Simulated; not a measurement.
# PIBa2, a composed functional: a self-consistent calculation at fixed positions

Program: an electronic-structure code (development build), plane waves with its own PAW datasets. The cell is a known structure type with other elements put in, then strained and with its atoms displaced. It was generated, and needn't be a real material.

## Input

Lengths are in Å, energies in eV and positions fractional. Keys for the starting density, mixing and convergence are left out.

```yaml
crystal:
  lattice:
    - [2.428477, 4.233582, -0.000795]
    - [-2.351291, 4.189019, 0.013797]
    - [-2.400873, 1.393753, 7.832209]
  atoms:
    - { symbol: P, position: [0.589787, 0.942357, 0.501375] }
    - { symbol: I, position: [0.992714, 0.046679, 0.995147] }
    - { symbol: Ba, position: [0.318435, 0.532738, 0.743283] }
    - { symbol: Ba, position: [0.806034, 0.553731, 0.28145] }
kpoints:
  mp_grid: { grid: [5, 5, 3], shift: [0.0, 0.0, 0.5] }
magnetization:
  spin_polarized: false
scf:
  occupations: { method: fermi_dirac }
  lower_state_search: "off"
hamiltonian:
  pseudopotentials: { kind: paw }
  xc: { exchange: { pbe: 0.82, rpw86: 0.18 }, correlation: pbesol }
basis:
  ecutwfc: 420
```

## Result

- Free energy: -20238.8887 eV per cell, -5059.7222 eV per atom (its zero depends on the PAW datasets)
- Energy extrapolated to zero smearing: -20238.8875 eV per cell
- Valence electrons: 42
- k-points at the start of the run: 38
- Spin: not polarised

Electrons near each atom are the smooth valence density's integral over a sphere (radii in Å: P 1.39, I 1.40, Ba 1.40). The spheres may overlap, only waves up to 11 Å⁻¹ are summed, and the values aren't ionic charges.

| Atom | Electrons |
|---|---|
| P 1 | 4.38 |
| I 2 | 15.20 |
| Ba 3 | 7.37 |
| Ba 4 | 7.40 |

Long-wave Fourier components of the smooth valence density, as the integral over the cell of the density times exp(-iG·r), in electrons:

| h k l | d, Å | Re | Im |
|---|---|---|---|
| 0 0 1 | 7.823 | 8.91 | 0.66 |
| 1 1 0 | 4.142 | 8.94 | -2.31 |
| 1 0 0 | 4.122 | 9.61 | 2.49 |
| 0 1 1 | 4.066 | 11.0 | -5.06 |
| 1 1 1 | 3.967 | 7.56 | 3.59 |
| 1 0 -1 | 3.951 | 5.32 | 1.75 |
| 0 0 2 | 3.911 | 5.47 | 2.23 |
| 0 1 0 | 3.882 | 4.82 | 0.19 |
| 1 1 -1 | 3.416 | 20.3 | -8.18 |
| 1 0 1 | 3.404 | 20.8 | -4.25 |
| 0 1 2 | 3.385 | 20.4 | -4.99 |
| 1 1 2 | 3.139 | 9.74 | -2.90 |
| 1 0 -2 | 3.132 | 10.8 | 0.42 |
| 0 1 -1 | 3.087 | 8.40 | -4.09 |

This state isn't known to be the ground state.
